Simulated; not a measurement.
# Ca9N3P3, PBE: a self-consistent calculation at fixed positions

Program: an electronic-structure code (development build), plane waves with its own PAW datasets. The cell is a slab in vacuum. It was generated, and needn't be a real material.

## Input

Lengths are in Å, energies in eV and positions fractional. Keys for the starting density, mixing and convergence are left out.

```yaml
crystal:
  lattice:
    - [4.747482, 0.0, 0.0]
    - [-0.189981, -4.967882, 0.0]
    - [0.0, 0.0, 28.72483881]
  atoms:
    - { symbol: Ca, position: [0.495984, 0.086015, 0.38204195] }
    - { symbol: Ca, position: [0.598715, 0.111356, 0.54040022] }
    - { symbol: Ca, position: [0.670758, 0.258749, 0.69398805] }
    - { symbol: Ca, position: [0.003489, 0.563266, 0.3772203] }
    - { symbol: Ca, position: [0.064963, 0.655391, 0.53786008] }
    - { symbol: Ca, position: [0.113081, 0.746782, 0.69898895] }
    - { symbol: Ca, position: [0.512331, 0.557796, 0.29795623] }
    - { symbol: Ca, position: [0.558977, 0.545095, 0.46000863] }
    - { symbol: Ca, position: [0.668759, 0.643063, 0.62318685] }
    - { symbol: "N", position: [0.541992, 0.60909, 0.37641882] }
    - { symbol: "N", position: [0.563227, 0.61365, 0.5453243] }
    - { symbol: "N", position: [0.713988, 0.703358, 0.70408885] }
    - { symbol: P, position: [0.025272, 0.994218, 0.29591115] }
    - { symbol: P, position: [0.079287, 0.146099, 0.45693076] }
    - { symbol: P, position: [0.061785, 0.135905, 0.62037101] }
kpoints:
  mp_grid: { grid: [4, 4, 1], shift: [0.0, 0.0, 0.0] }
magnetization:
  spin_polarized: false
scf:
  occupations: { method: fermi_dirac }
  lower_state_search: "off"
hamiltonian:
  pseudopotentials: { kind: paw }
  xc: pbe
efield:
  axis: 3
  dipole_correction: true
basis:
  ecutwfc: 420
```

## Result

- Free energy: -19780.4680 eV per cell, -1318.6979 eV per atom (its zero depends on the PAW datasets)
- Energy extrapolated to zero smearing: -19780.3905 eV per cell
- Valence electrons: 120
- k-points at the start of the run: 10
- Spin: not polarised

Electrons near each atom are the smooth valence density's integral over a sphere (radii in Å: Ca 1.40, N 1.02, P 1.39). The spheres may overlap, only waves up to 11 Å⁻¹ are summed, and the values aren't ionic charges.

| Atom | Electrons |
|---|---|
| Ca 1 | 8.51 |
| Ca 2 | 8.49 |
| Ca 3 | 8.60 |
| Ca 4 | 8.62 |
| Ca 5 | 8.55 |
| Ca 6 | 8.97 |
| Ca 7 | 8.45 |
| Ca 8 | 8.56 |
| Ca 9 | 8.67 |
| N 10 | 4.80 |
| N 11 | 4.77 |
| N 12 | 4.83 |
| P 13 | 4.13 |
| P 14 | 4.32 |
| P 15 | 4.33 |

Long-wave Fourier components of the smooth valence density, as its integral over the cell times exp(-iG·r), in electrons:

| h k l | d, Å | Re | Im |
|---|---|---|---|
| 0 0 1 | 28.725 | -79.3 | 4.92 |
| 0 0 2 | 14.362 | 4.23 | -1.52 |
| 0 0 3 | 9.575 | 27.9 | -5.25 |
| 0 0 4 | 7.181 | -6.19 | 2.84 |
| 0 0 5 | 5.745 | -16.7 | 11.4 |
| 0 1 0 | 4.968 | -18.9 | 16.4 |
| 0 1 1 | 4.895 | 8.98 | -5.80 |
| 0 1 -1 | 4.895 | 17.0 | -12.4 |
| 0 0 6 | 4.787 | 6.98 | -24.4 |
| 1 0 0 | 4.744 | -15.0 | 16.6 |
| 0 1 2 | 4.695 | 2.73 | -7.44 |
| 0 1 -2 | 4.695 | -5.86 | 0.65 |
| 1 0 1 | 4.681 | 1.89 | -3.29 |
| 1 0 -1 | 4.681 | 21.3 | -17.5 |

This state isn't known to be the ground state.
